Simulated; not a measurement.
# Zr2O10Ge2Ta2, PBE: a self-consistent calculation at fixed positions

Program: an electronic-structure code (development build), plane waves with its own PAW datasets. The cell is a known structure type with other elements put in, at an estimated volume. It was generated, and needn't be a real material.

## Input

Lengths are in Å, energies in eV and positions fractional. Keys for the starting density, mixing and convergence are left out.

```yaml
crystal:
  lattice:
    - [3.395761, 4.424464, 0.0]
    - [3.395761, -4.424464, 0.0]
    - [3.084173, 0.0, -6.683948]
  atoms:
    - { symbol: Zr, position: [0.321, 0.679, 0.25] }
    - { symbol: Zr, position: [0.679, 0.321, 0.75] }
    - { symbol: O, position: [0.062, 0.938, 0.25] }
    - { symbol: O, position: [0.938, 0.062, 0.75] }
    - { symbol: Ge, position: [0.3183, 0.6817, 0.75] }
    - { symbol: Ge, position: [0.6817, 0.3183, 0.25] }
    - { symbol: O, position: [0.641, 0.741, 0.594] }
    - { symbol: O, position: [0.259, 0.359, 0.906] }
    - { symbol: O, position: [0.359, 0.259, 0.406] }
    - { symbol: O, position: [0.741, 0.641, 0.094] }
    - { symbol: Ta, position: [0.0, 0.0, 0.0] }
    - { symbol: Ta, position: [0.0, 0.0, 0.5] }
    - { symbol: O, position: [0.294, 0.894, 0.89] }
    - { symbol: O, position: [0.106, 0.706, 0.61] }
    - { symbol: O, position: [0.706, 0.106, 0.11] }
    - { symbol: O, position: [0.894, 0.294, 0.39] }
kpoints:
  mp_grid: { grid: [4, 4, 3], shift: [0.0, 0.0, 0.5] }
magnetization:
  spin_polarized: false
scf:
  occupations: { method: fermi_dirac, width: 0.02 }
  lower_state_search: "off"
hamiltonian:
  pseudopotentials: { kind: paw }
  xc: pbe
basis:
  ecutwfc: 420
```

## Result

- Free energy: -42500.1950 eV per cell, -2656.2622 eV per atom (its zero depends on the PAW datasets)
- Energy extrapolated to zero smearing: -42500.1869 eV per cell
- Valence electrons: 138
- k-points at the start of the run: 17
- Spin: not polarised

Electrons near each atom are the smooth valence density's integral over a sphere (radii in Å: Zr 1.40, O 0.95, Ge 1.40, Ta 1.40). The spheres may overlap, only waves up to 11 Å⁻¹ are summed, and the values aren't ionic charges.

| Atom | Electrons |
|---|---|
| Zr 1 | 9.89 |
| Zr 2 | 9.89 |
| O 3 | 5.89 |
| O 4 | 5.89 |
| Ge 5 | 14.92 |
| Ge 6 | 14.92 |
| O 7 | 5.83 |
| O 8 | 5.83 |
| O 9 | 5.83 |
| O 10 | 5.83 |
| Ta 11 | 12.38 |
| Ta 12 | 12.38 |
| O 13 | 5.84 |
| O 14 | 5.84 |
| O 15 | 5.84 |
| O 16 | 5.84 |

Long-wave Fourier components of the smooth valence density, as its integral over the cell times exp(-iG·r), in electrons:

| h k l | d, Å | Re | Im |
|---|---|---|---|
| 0 1 0 | 5.059 | 10.2 | 0.00 |
| 1 0 0 | 5.059 | 10.2 | 0.00 |
| 0 1 1 | 4.931 | -9.89 | 0.00 |
| 1 0 1 | 4.931 | 9.89 | 0.00 |
| 1 -1 0 | 4.425 | 0.49 | 0.00 |
| 1 -1 1 | 3.689 | -10.7 | 0.00 |
| 1 -1 -1 | 3.689 | 10.7 | 0.00 |
| 0 1 -1 | 3.497 | 16.5 | 0.00 |
| 1 0 -1 | 3.497 | -16.5 | 0.00 |
| 0 1 2 | 3.372 | 37.1 | 0.00 |
| 1 0 2 | 3.372 | 37.1 | 0.00 |
| 0 0 2 | 3.342 | -17.6 | 0.00 |
| 1 1 0 | 3.083 | 47.4 | 0.00 |
| 1 1 2 | 2.970 | -25.1 | 0.00 |

This state isn't known to be the ground state.
